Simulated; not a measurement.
# HgSc3B, PBE: a self-consistent calculation at fixed positions

Program: an electronic-structure code (development build), plane waves with its own PAW datasets. The cell is a known structure type with other elements put in, then strained and with its atoms displaced. It was generated, and needn't be a real material.

## Input

Lengths are in Å, energies in eV and positions fractional. Keys for the starting density, mixing and convergence are left out.

```yaml
crystal:
  lattice:
    - [4.773592, 0.205354, 0.163919]
    - [0.205354, 4.581613, -0.160817]
    - [0.163919, -0.160817, 4.504508]
  atoms:
    - { symbol: Hg, position: [0.978615, 0.989711, 0.9944] }
    - { symbol: Sc, position: [0.020799, 0.482703, 0.519062] }
    - { symbol: Sc, position: [0.529766, 0.009051, 0.482089] }
    - { symbol: Sc, position: [0.483809, 0.506999, 0.996325] }
    - { symbol: B, position: [0.50835, 0.472559, 0.500047] }
kpoints:
  mp_grid: { grid: [4, 4, 4], shift: [0.5, 0.0, 0.5] }
magnetization:
  spin_polarized: false
scf:
  occupations: { method: fermi_dirac }
  lower_state_search: "off"
hamiltonian:
  pseudopotentials: { kind: paw }
  xc: pbe
basis:
  ecutwfc: 420
```

## Result

- Free energy: -20377.9470 eV per cell, -4075.5894 eV per atom (its zero depends on the PAW datasets)
- Energy extrapolated to zero smearing: -20377.8594 eV per cell
- Valence electrons: 56
- k-points at the start of the run: 32
- Spin: not polarised

Electrons near each atom are the smooth valence density's integral over a sphere (radii in Å: Hg 1.40, Sc 1.40, B 1.15). The spheres may overlap, only waves up to 11 Å⁻¹ are summed, and the values aren't ionic charges.

| Atom | Electrons |
|---|---|
| Hg 1 | 18.64 |
| Sc 2 | 9.56 |
| Sc 3 | 9.69 |
| Sc 4 | 9.67 |
| B 5 | 3.00 |

Long-wave Fourier components of the smooth valence density, as its integral over the cell times exp(-iG·r), in electrons:

| h k l | d, Å | Re | Im |
|---|---|---|---|
| 1 0 0 | 4.749 | 5.43 | 1.92 |
| 0 1 0 | 4.559 | 5.49 | -0.43 |
| 0 0 1 | 4.487 | 5.52 | 0.83 |
| 1 1 0 | 3.450 | 8.65 | 5.29 |
| 1 0 1 | 3.392 | 8.69 | 2.56 |
| 0 1 -1 | 3.326 | 8.37 | 3.89 |
| 1 -1 0 | 3.148 | 8.26 | 3.83 |
| 1 0 -1 | 3.145 | 7.83 | -1.13 |
| 0 1 1 | 3.084 | 7.91 | 1.27 |
| 1 1 -1 | 2.738 | 27.0 | 0.41 |
| 1 1 1 | 2.732 | 27.1 | 1.36 |
| 1 -1 1 | 2.710 | 26.8 | 0.32 |
| 1 -1 -1 | 2.462 | 24.8 | -0.68 |
| 2 0 0 | 2.375 | 24.8 | 0.44 |

This state isn't known to be the ground state.
